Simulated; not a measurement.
# Li4Tl2Mg2, r2SCAN: a self-consistent calculation at fixed positions

Program: an electronic-structure code (development build), plane waves with its own PAW datasets. The cell is a known structure type with other elements put in, at an estimated volume, with no exact symmetry. It was generated, and needn't be a real material.

## Input

Lengths are in Å, energies in eV and positions fractional. Keys for the starting density, mixing and convergence are left out.

```yaml
crystal:
  lattice:
    - [-3.38857402, 6.92442311, 3.25346036]
    - [3.42397328, -0.06421138, 3.41728435]
    - [3.34355293, 3.43159702, 0.01620897]
  atoms:
    - { symbol: Li, position: [0.121255, 0.380049, 0.252727] }
    - { symbol: Li, position: [0.615814, 0.86123, 0.248989] }
    - { symbol: Li, position: [0.390646, 0.152112, 0.724502] }
    - { symbol: Li, position: [0.876004, 0.611395, 0.755137] }
    - { symbol: Tl, position: [0.236079, 0.751251, 0.51624] }
    - { symbol: Tl, position: [0.742868, 0.241695, 0.506826] }
    - { symbol: Mg, position: [0.004044, 0.02838, 0.973967] }
    - { symbol: Mg, position: [0.493409, 0.488994, 0.019581] }
kpoints:
  mp_grid: { grid: [3, 4, 5], shift: [0.0, 0.5, 0.5] }
magnetization:
  spin_polarized: false
scf:
  occupations: { method: fermi_dirac, width: 0.0115 }
  lower_state_search: "off"
hamiltonian:
  pseudopotentials: { kind: paw }
  xc: r2scan
basis:
  ecutwfc: 500
```

## Result

- Free energy: -27592.1079 eV per cell, -3449.0135 eV per atom (its zero depends on the PAW datasets)
- Energy extrapolated to zero smearing: -27592.1077 eV per cell
- Valence electrons: 58
- k-points at the start of the run: 30
- Spin: not polarised

Electrons near each atom are the smooth valence density's integral over a sphere (radii in Å: Li 1.40, Tl 1.40, Mg 1.40). The spheres may overlap, only waves up to 11 Å⁻¹ are summed, and the values aren't ionic charges.

| Atom | Electrons |
|---|---|
| Li 1 | 2.69 |
| Li 2 | 2.67 |
| Li 3 | 2.70 |
| Li 4 | 2.68 |
| Tl 5 | 11.35 |
| Tl 6 | 11.35 |
| Mg 7 | 8.78 |
| Mg 8 | 8.79 |

Long-wave Fourier components of the smooth valence density, as its integral over the cell times exp(-iG·r), in electrons:

| h k l | d, Å | Re | Im |
|---|---|---|---|
| 1 0 0 | 7.774 | 0.27 | -0.47 |
| 1 0 1 | 4.144 | 0.16 | 2.02 |
| 0 1 0 | 4.132 | -0.17 | -2.18 |
| 0 1 1 | 4.083 | -0.76 | 0.50 |
| 1 -1 0 | 4.015 | -2.26 | 0.21 |
| 1 1 1 | 3.917 | -2.33 | -0.71 |
| 0 0 1 | 3.889 | -2.31 | 1.56 |
| 2 0 0 | 3.887 | -0.96 | -2.10 |
| 2 0 1 | 3.462 | 22.8 | 1.36 |
| 1 -1 -1 | 3.373 | 22.3 | 2.66 |
| 1 1 0 | 3.367 | 22.3 | 0.78 |
| 2 -1 0 | 3.185 | -1.30 | 0.67 |
| 2 1 1 | 3.108 | 0.89 | -0.61 |
| 1 0 -1 | 3.056 | -0.32 | -2.27 |

This state isn't known to be the ground state.
